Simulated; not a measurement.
# NdO6C3H3, a composed functional: a self-consistent calculation at fixed positions

Program: an electronic-structure code (development build), plane waves with its own PAW datasets. The cell is disordered. It was generated, and needn't be a real material.

## Input

Lengths are in Å, energies in eV and positions fractional. Keys for the starting density, mixing and convergence are left out.

```yaml
crystal:
  lattice:
    - [4.698586, -0.136723, 1.000239]
    - [-0.104542, 5.081959, 0.420349]
    - [-0.00021, 1.099931, 5.791544]
  atoms:
    - { symbol: Nd, position: [0.810684, 0.023544, 0.970641] }
    - { symbol: O, position: [0.056364, 0.576718, 0.682859] }
    - { symbol: O, position: [0.514313, 0.424977, 0.189557] }
    - { symbol: O, position: [0.521357, 0.805899, 0.653154] }
    - { symbol: O, position: [0.921422, 0.935491, 0.467661] }
    - { symbol: O, position: [0.833566, 0.313078, 0.340254] }
    - { symbol: O, position: [0.304684, 0.672185, 0.984768] }
    - { symbol: C, position: [0.190809, 0.246071, 0.47182] }
    - { symbol: C, position: [0.420093, 0.400111, 0.724904] }
    - { symbol: C, position: [0.093552, 0.643235, 0.32453] }
    - { symbol: H, position: [0.526518, 0.183231, 0.541687] }
    - { symbol: H, position: [0.36494, 0.945405, 0.385634] }
    - { symbol: H, position: [0.19468, 0.900465, 0.623265] }
kpoints:
  mp_grid: { grid: [4, 4, 3], shift: [0.0, 0.0, 0.0] }
magnetization:
  spin_polarized: false
scf:
  occupations: { method: gaussian, width: 0.114 }
  lower_state_search: "off"
hamiltonian:
  pseudopotentials: { kind: paw }
  xc: { exchange: { rpbe: 0.87, b88: 0.13 }, correlation: pbe }
basis:
  ecutwfc: 420
```

## Result

- Free energy: -11527.3004 eV per cell, -886.7154 eV per atom (its zero depends on the PAW datasets)
- Energy extrapolated to zero smearing: -11527.1965 eV per cell
- Valence electrons: 65
- k-points at the start of the run: 26
- Spin: not polarised

Electrons near each atom are the smooth valence density's integral over a sphere (radii in Å: Nd 1.40, O 0.95, C 1.06, H 0.66). The spheres may overlap, only waves up to 11 Å⁻¹ are summed, and the values aren't ionic charges.

| Atom | Electrons |
|---|---|
| Nd 1 | 11.25 |
| O 2 | 5.36 |
| O 3 | 5.31 |
| O 4 | 5.34 |
| O 5 | 5.36 |
| O 6 | 5.35 |
| O 7 | 5.33 |
| C 8 | 3.19 |
| C 9 | 3.04 |
| C 10 | 3.07 |
| H 11 | 0.48 |
| H 12 | 0.50 |
| H 13 | 0.47 |

Long-wave Fourier components of the smooth valence density, as the integral over the cell of the density times exp(-iG·r), in electrons:

| h k l | d, Å | Re | Im |
|---|---|---|---|
| 0 0 1 | 5.548 | -2.99 | 1.13 |
| 0 1 0 | 4.896 | -0.32 | 2.95 |
| 1 0 0 | 4.691 | 3.48 | 3.19 |
| 0 1 1 | 4.316 | -6.88 | 4.39 |
| 1 0 1 | 4.036 | -1.82 | 1.23 |
| 1 -1 0 | 3.549 | -1.81 | 11.8 |
| 1 1 1 | 3.327 | 7.76 | -1.87 |
| 1 0 -1 | 3.253 | -9.43 | 3.56 |
| 0 1 -1 | 3.249 | 8.73 | -1.28 |
| 1 1 0 | 3.245 | 11.4 | 10.9 |
| 1 -1 -1 | 3.044 | 5.56 | 8.16 |
| 1 -1 1 | 2.938 | -6.16 | 4.52 |
| 0 0 2 | 2.774 | 3.86 | -0.13 |
| 0 1 2 | 2.767 | 19.7 | 7.77 |

This state isn't known to be the ground state. Spin polarisation was switched off, and a magnetic state may lie much lower.
